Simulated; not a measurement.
# B4Rh2, a composed functional: a self-consistent calculation at fixed positions

Program: an electronic-structure code (development build), plane waves with its own PAW datasets. The cell is a known structure type with other elements put in, then strained and with its atoms displaced. It was generated, and needn't be a real material.

## Input

Lengths are in Å, energies in eV and positions fractional. Keys for the starting density, mixing and convergence are left out.

```yaml
crystal:
  lattice:
    - [4.781188, -0.016735, 0.060435]
    - [-0.010322, 2.808803, -0.037253]
    - [0.052628, -0.052596, 3.977581]
  atoms:
    - { symbol: B, position: [0.06406, 0.235165, 0.687855] }
    - { symbol: B, position: [0.431181, 0.291686, 0.661083] }
    - { symbol: B, position: [0.592166, 0.696426, 0.353964] }
    - { symbol: B, position: [0.914993, 0.740338, 0.316993] }
    - { symbol: Rh, position: [0.26676, 0.215428, 0.15247] }
    - { symbol: Rh, position: [0.771615, 0.740204, 0.83262] }
kpoints:
  mp_grid: { grid: [4, 6, 5], shift: [0.0, 0.0, 0.5] }
magnetization:
  spin_polarized: false
scf:
  occupations: { method: fermi_dirac }
  lower_state_search: "off"
hamiltonian:
  pseudopotentials: { kind: paw }
  xc: { exchange: slater, correlation: vwn5 }
basis:
  ecutwfc: 420
```

## Result

- Free energy: -13157.2261 eV per cell, -2192.8710 eV per atom (its zero depends on the PAW datasets)
- Energy extrapolated to zero smearing: -13157.1800 eV per cell
- Valence electrons: 46
- k-points at the start of the run: 62
- Spin: not polarised

Electrons near each atom are the smooth valence density's integral over a sphere (radii in Å: B 1.15, Rh 1.40). The spheres may overlap, only waves up to 11 Å⁻¹ are summed, and the values aren't ionic charges.

| Atom | Electrons |
|---|---|
| B 1 | 3.30 |
| B 2 | 3.22 |
| B 3 | 3.43 |
| B 4 | 3.36 |
| Rh 5 | 16.86 |
| Rh 6 | 17.15 |

Long-wave Fourier components of the smooth valence density, as its integral over the cell times exp(-iG·r), in electrons:

| h k l | d, Å | Re | Im |
|---|---|---|---|
| 1 0 0 | 4.780 | 0.51 | 0.50 |
| 0 0 1 | 3.976 | 10.1 | 0.76 |
| 1 0 1 | 3.096 | -15.4 | 1.05 |
| 1 0 -1 | 3.019 | 16.2 | -3.30 |
| 0 1 0 | 2.808 | 0.82 | 0.24 |
| 1 -1 0 | 2.428 | 19.0 | -4.61 |
| 1 1 0 | 2.414 | -18.3 | -0.44 |
| 2 0 0 | 2.390 | -14.7 | 4.07 |
| 0 1 -1 | 2.323 | 11.9 | 1.04 |
| 0 1 1 | 2.266 | -9.55 | -2.34 |
| 1 -1 1 | 2.106 | 5.63 | -1.50 |
| 1 1 -1 | 2.072 | -6.03 | 0.05 |
| 2 0 1 | 2.072 | -8.16 | 1.88 |
| 1 1 1 | 2.055 | -8.06 | -0.29 |

This state isn't known to be the ground state.
